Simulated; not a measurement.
# Sn4O12Ba4, PBE +U: a self-consistent calculation at fixed positions

Program: an electronic-structure code (development build), plane waves with its own PAW datasets. The cell is a crystal's, with a point defect. It was generated, and needn't be a real material.

## Input

Lengths are in Å, energies in eV and positions fractional. Keys for the starting density, mixing and convergence are left out.

```yaml
crystal:
  lattice:
    - [4.08052604, 4.08052604, 0.0]
    - [-4.08052604, 4.08052604, 0.0]
    - [0.0, 0.0, 8.16105207]
  atoms:
    - { symbol: Sn, position: [0.0, 0.0, 0.0] }
    - { symbol: Sn, position: [0.0, 0.0, 0.5] }
    - { symbol: Sn, position: [0.5, 0.5, 0.008736965] }
    - { symbol: Sn, position: [0.5, 0.5, 0.491263035] }
    - { symbol: O, position: [0.25, 0.75, 0.0] }
    - { symbol: O, position: [0.25, 0.75, 0.5] }
    - { symbol: O, position: [0.75, 0.25, 0.0] }
    - { symbol: O, position: [0.75, 0.25, 0.5] }
    - { symbol: O, position: [0.25, 0.25, 0.0] }
    - { symbol: O, position: [0.25, 0.25, 0.5] }
    - { symbol: O, position: [0.75, 0.75, 0.0] }
    - { symbol: O, position: [0.75, 0.75, 0.5] }
    - { symbol: O, position: [0.0, 0.0, 0.25] }
    - { symbol: O, position: [0.0, 0.0, 0.75] }
    - { symbol: O, position: [0.5, 0.5, 0.25] }
    - { symbol: O, position: [0.5, 0.5, 0.75], spin: 1.0 }
    - { symbol: Ba, position: [0.5, 0.0, 0.25] }
    - { symbol: Ba, position: [0.5, 0.0, 0.75] }
    - { symbol: Ba, position: [0.0, 0.5, 0.25] }
    - { symbol: Ba, position: [0.0, 0.5, 0.75] }
kpoints:
  mp_grid: { grid: [3, 3, 3], shift: [0.5, 0.5, 0.5] }
magnetization:
  spin_polarized: true
scf:
  occupations: { method: fermi_dirac, width: 0.0395 }
hamiltonian:
  pseudopotentials: { kind: paw }
  xc: pbe
  hubbard:
    projectors: all-electron-ortho-atomic
    sites: [{ species: O, l: p, u_eff: 8.35 }]
basis:
  ecutwfc: 420
total_charge: 1
```

## Result

- Free energy: -54697.3358 eV per cell, -2734.8668 eV per atom (its zero depends on the PAW datasets)
- Energy extrapolated to zero smearing: -54697.3358 eV per cell
- Valence electrons: 167
- k-points at the start of the run: 14 (the crystal's symmetry wasn't imposed)
- Spin: collinear
- Total spin moment of the cell: about 1.0 μB

Electrons near each atom are the smooth valence density's integral over a sphere (radii in Å: Sn 1.40, O 0.95, Ba 1.40). The spheres may overlap, only waves up to 11 Å⁻¹ are summed, and the values aren't ionic charges. The spin moments are the program's own, from other spheres that don't overlap.

| Atom | Electrons | Spin moment, μB |
|---|---|---|
| Sn 1 | 12.71 | 0.00 |
| Sn 2 | 12.71 | 0.00 |
| Sn 3 | 12.75 | 0.00 |
| Sn 4 | 12.75 | 0.00 |
| O 5 | 5.84 | 0.00 |
| O 6 | 5.84 | 0.00 |
| O 7 | 5.84 | 0.00 |
| O 8 | 5.84 | 0.00 |
| O 9 | 5.84 | 0.01 |
| O 10 | 5.84 | 0.01 |
| O 11 | 5.84 | 0.01 |
| O 12 | 5.84 | 0.01 |
| O 13 | 5.84 | 0.00 |
| O 14 | 5.84 | 0.00 |
| O 15 | 5.90 | 0.00 |
| O 16 | 5.55 | 0.82 |
| Ba 17 | 7.36 | 0.00 |
| Ba 18 | 7.36 | 0.01 |
| Ba 19 | 7.36 | 0.00 |
| Ba 20 | 7.36 | 0.01 |

Long-wave Fourier components of the smooth valence density, as its integral over the cell times exp(-iG·r), in electrons:

| h k l | d, Å | Re | Im |
|---|---|---|---|
| 0 0 1 | 8.161 | 0.00 | -1.62 |
| 0 1 0 | 5.771 | 0.33 | 0.00 |
| 1 0 0 | 5.771 | 0.33 | 0.00 |
| 0 1 1 | 4.712 | 0.00 | 1.48 |
| 0 1 -1 | 4.712 | 0.00 | -1.48 |
| 1 0 1 | 4.712 | 0.00 | 1.48 |
| 1 0 -1 | 4.712 | 0.00 | -1.48 |
| 1 1 0 | 4.080 | 39.0 | 0.00 |
| 1 -1 0 | 4.080 | 38.8 | 0.00 |
| 0 0 2 | 4.080 | 39.5 | 0.00 |
| 1 1 1 | 3.650 | 0.00 | -1.20 |
| 1 1 -1 | 3.650 | 0.00 | 1.20 |
| 1 -1 1 | 3.650 | 0.00 | -1.34 |
| 1 -1 -1 | 3.650 | 0.00 | 1.34 |

This state isn't known to be the ground state.
